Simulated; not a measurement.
# Au2Lu4N2, PBE: a self-consistent calculation at fixed positions

Program: an electronic-structure code (development build), plane waves with its own PAW datasets. The cell is disordered. It was generated, and needn't be a real material.

## Input

Lengths are in Å, energies in eV and positions fractional. Keys for the starting density, mixing and convergence are left out.

```yaml
crystal:
  lattice:
    - [5.622234, 0.217612, 0.894606]
    - [-0.056265, 5.601035, 0.001243]
    - [0.814223, 0.89669, 5.377389]
  atoms:
    - { symbol: Au, position: [0.1171, 0.440589, 0.578293] }
    - { symbol: Au, position: [0.330861, 0.852216, 0.336446] }
    - { symbol: Lu, position: [0.880647, 0.853647, 0.750686] }
    - { symbol: Lu, position: [0.201811, 0.533762, 0.039978] }
    - { symbol: "N", position: [0.374207, 0.238051, 0.317679] }
    - { symbol: "N", position: [0.760932, 0.276462, 0.803489] }
    - { symbol: Lu, position: [0.803244, 0.110694, 0.233393] }
    - { symbol: Lu, position: [0.367345, 0.068023, 0.795296] }
kpoints:
  mp_grid: { grid: [4, 3, 4], shift: [0.5, 0.0, 0.0] }
magnetization:
  spin_polarized: false
scf:
  occupations: { method: fermi_dirac }
  lower_state_search: "off"
hamiltonian:
  pseudopotentials: { kind: paw }
  xc: pbe
basis:
  ecutwfc: 420
```

## Result

- Free energy: -85994.8275 eV per cell, -10749.3534 eV per atom (its zero depends on the PAW datasets)
- Energy extrapolated to zero smearing: -85994.7377 eV per cell
- Valence electrons: 148
- k-points at the start of the run: 24
- Spin: not polarised

Electrons near each atom are the smooth valence density's integral over a sphere (radii in Å: Au 1.40, Lu 1.40, N 1.02). The spheres may overlap, only waves up to 11 Å⁻¹ are summed, and the values aren't ionic charges.

| Atom | Electrons |
|---|---|
| Au 1 | 18.16 |
| Au 2 | 18.04 |
| Lu 3 | 23.02 |
| Lu 4 | 22.99 |
| N 5 | 4.71 |
| N 6 | 4.59 |
| Lu 7 | 22.89 |
| Lu 8 | 23.00 |

Long-wave Fourier components of the smooth valence density, as its integral over the cell times exp(-iG·r), in electrons:

| h k l | d, Å | Re | Im |
|---|---|---|---|
| 0 1 0 | 5.527 | 22.7 | -2.77 |
| 1 0 0 | 5.424 | 16.1 | -25.3 |
| 0 0 1 | 5.181 | 6.56 | 9.43 |
| 1 0 1 | 4.492 | -0.07 | 5.35 |
| 0 1 1 | 4.125 | -12.0 | 3.84 |
| 1 -1 0 | 3.915 | -24.9 | 20.6 |
| 1 1 0 | 3.829 | -11.2 | 34.9 |
| 1 1 1 | 3.712 | -1.05 | -20.9 |
| 0 1 -1 | 3.509 | 2.09 | -5.08 |
| 1 -1 1 | 3.296 | 29.8 | 27.5 |
| 1 0 -1 | 3.280 | -3.28 | -9.90 |
| 1 -1 -1 | 2.975 | -31.5 | -17.8 |
| 2 0 1 | 2.775 | -22.5 | 18.4 |
| 0 2 0 | 2.763 | 22.9 | -1.04 |

This state isn't known to be the ground state.
